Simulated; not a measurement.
# Sn4Pd4, r2SCAN: a self-consistent calculation at fixed positions

Program: an electronic-structure code (development build), plane waves with its own PAW datasets. The cell matches entry 1538805 of the Crystallography Open Database, at 0.975 times its volume per atom.

## Input

Lengths are in Å, energies in eV and positions fractional. Keys for the starting density, mixing and convergence are left out.

```yaml
crystal:
  lattice:
    - [6.256528, 0.0, 0.0]
    - [0.0, 3.82729, 0.0]
    - [0.0, 0.0, 6.068139]
  atoms:
    - { symbol: Sn, position: [0.59, 0.25, 0.182] }
    - { symbol: Sn, position: [0.91, 0.25, 0.682] }
    - { symbol: Sn, position: [0.09, 0.75, 0.318] }
    - { symbol: Sn, position: [0.41, 0.75, 0.818] }
    - { symbol: Pd, position: [0.182, 0.25, 0.007] }
    - { symbol: Pd, position: [0.318, 0.25, 0.507] }
    - { symbol: Pd, position: [0.682, 0.75, 0.493] }
    - { symbol: Pd, position: [0.818, 0.75, 0.993] }
kpoints:
  mp_grid: { grid: [3, 5, 3], shift: [0.5, 0.5, 0.5] }
magnetization:
  spin_polarized: false
scf:
  occupations: { method: fermi_dirac }
  lower_state_search: "off"
hamiltonian:
  pseudopotentials: { kind: paw }
  xc: r2scan
basis:
  ecutwfc: 500
```

## Result

- Free energy: -52101.3815 eV per cell, -6512.6727 eV per atom (its zero depends on the PAW datasets)
- Energy extrapolated to zero smearing: -52101.3569 eV per cell
- Valence electrons: 128
- k-points at the start of the run: 12
- Spin: not polarised

Electrons near each atom are the smooth valence density's integral over a sphere (radii in Å: Sn 1.40, Pd 1.40). The spheres may overlap, only waves up to 11 Å⁻¹ are summed, and the values aren't ionic charges.

| Atom | Electrons |
|---|---|
| Sn 1 | 12.41 |
| Sn 2 | 12.41 |
| Sn 3 | 12.41 |
| Sn 4 | 12.41 |
| Pd 5 | 17.53 |
| Pd 6 | 17.53 |
| Pd 7 | 17.53 |
| Pd 8 | 17.53 |

Long-wave Fourier components of the smooth valence density, as its integral over the cell times exp(-iG·r), in electrons:

| h k l | d, Å | Re | Im |
|---|---|---|---|
| 1 0 1 | 4.356 | 9.38 | 0.00 |
| 1 0 -1 | 4.356 | 9.38 | 0.00 |
| 1 1 0 | 3.265 | -26.6 | 0.00 |
| 1 -1 0 | 3.265 | 26.6 | 0.00 |
| 2 0 0 | 3.128 | -17.4 | 0.00 |
| 0 0 2 | 3.034 | 25.4 | 0.00 |
| 1 1 1 | 2.875 | 23.3 | 0.00 |
| 1 1 -1 | 2.875 | -23.3 | 0.00 |
| 1 -1 1 | 2.875 | -23.3 | 0.00 |
| 1 -1 -1 | 2.875 | 23.3 | 0.00 |
| 2 0 1 | 2.780 | -26.5 | 0.00 |
| 2 0 -1 | 2.780 | 26.5 | 0.00 |
| 1 0 2 | 2.730 | 8.72 | 0.00 |
| 1 0 -2 | 2.730 | -8.72 | 0.00 |

This state isn't known to be the ground state.
